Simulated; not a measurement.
# Fe2C2O6, r2SCAN +U: a self-consistent calculation at fixed positions

Program: an electronic-structure code (development build), plane waves with its own PAW datasets. The cell matches entry 9016476 of the Crystallography Open Database, at 1.011 times its volume per atom.

## Input

Lengths are in Å, energies in eV and positions fractional. Keys for the starting density, mixing and convergence are left out.

```yaml
crystal:
  lattice:
    - [2.2589888, 1.30423235, 4.42565109]
    - [-2.2589888, 1.30423235, 4.42565109]
    - [0.0, -2.60845467, 4.42565109]
  atoms:
    - { symbol: Fe, position: [0.0, 0.0, 0.0], spin: 4.0 }
    - { symbol: Fe, position: [0.5, 0.5, 0.5], spin: 4.0 }
    - { symbol: C, position: [0.25, 0.25, 0.25] }
    - { symbol: C, position: [0.75, 0.75, 0.75] }
    - { symbol: O, position: [0.5288, 0.9712, 0.25] }
    - { symbol: O, position: [0.25, 0.5288, 0.9712] }
    - { symbol: O, position: [0.9712, 0.25, 0.5288] }
    - { symbol: O, position: [0.4712, 0.0288, 0.75] }
    - { symbol: O, position: [0.75, 0.4712, 0.0288] }
    - { symbol: O, position: [0.0288, 0.75, 0.4712] }
kpoints:
  mp_grid: { grid: [5, 5, 5], shift: [0.0, 0.0, 0.0] }
magnetization:
  spin_polarized: true
scf:
  occupations: { method: fermi_dirac, width: 0.0109 }
hamiltonian:
  pseudopotentials: { kind: paw }
  xc: r2scan
  hubbard:
    projectors: all-electron-ortho-atomic
    sites: [{ species: Fe, l: d, u_eff: 5.89 }]
basis:
  ecutwfc: 500
```

## Result

- Free energy: -12881.3690 eV per cell, -1288.1369 eV per atom (its zero depends on the PAW datasets)
- Energy extrapolated to zero smearing: -12881.3690 eV per cell
- Valence electrons: 76
- k-points at the start of the run: 63 (the crystal's symmetry wasn't imposed)
- Spin: collinear
- Total spin moment of the cell: about 8.0 μB

Electrons near each atom are the smooth valence density's integral over a sphere (radii in Å: Fe 1.40, C 1.06, O 0.95). The spheres may overlap, only waves up to 11 Å⁻¹ are summed, and the values aren't ionic charges. The spin moments are the program's own, from other spheres that don't overlap.

| Atom | Electrons | Spin moment, μB |
|---|---|---|
| Fe 1 | 16.18 | 3.41 |
| Fe 2 | 16.18 | 3.41 |
| C 3 | 6.31 | 0.02 |
| C 4 | 6.31 | 0.02 |
| O 5 | 6.16 | 0.04 |
| O 6 | 6.16 | 0.04 |
| O 7 | 6.15 | 0.04 |
| O 8 | 6.16 | 0.04 |
| O 9 | 6.16 | 0.04 |
| O 10 | 6.15 | 0.04 |

Long-wave Fourier components of the smooth valence density, as its integral over the cell times exp(-iG·r), in electrons:

| h k l | d, Å | Re | Im |
|---|---|---|---|
| 1 1 0 | 3.371 | 13.4 | 0.00 |
| 0 1 1 | 3.371 | 13.4 | 0.00 |
| 1 0 1 | 3.371 | 13.4 | 0.00 |
| 1 2 1 | 2.531 | 29.0 | 0.00 |
| 2 1 1 | 2.531 | 28.8 | 0.00 |
| 1 1 2 | 2.531 | 28.8 | 0.00 |
| 0 1 -1 | 2.259 | 12.2 | 0.00 |
| 1 0 -1 | 2.259 | 12.2 | 0.00 |
| 1 -1 0 | 2.259 | 12.2 | 0.00 |
| 2 2 2 | 2.213 | -4.95 | 0.00 |
| 2 2 1 | 2.197 | 0.15 | 0.00 |
| 1 2 2 | 2.197 | -0.15 | 0.00 |
| 1 2 0 | 2.012 | -14.3 | 0.00 |
| 2 1 0 | 2.012 | 14.6 | 0.00 |

A later search on this cell and these settings reached a state 2.5 meV per atom lower, so the state above isn't the ground state.
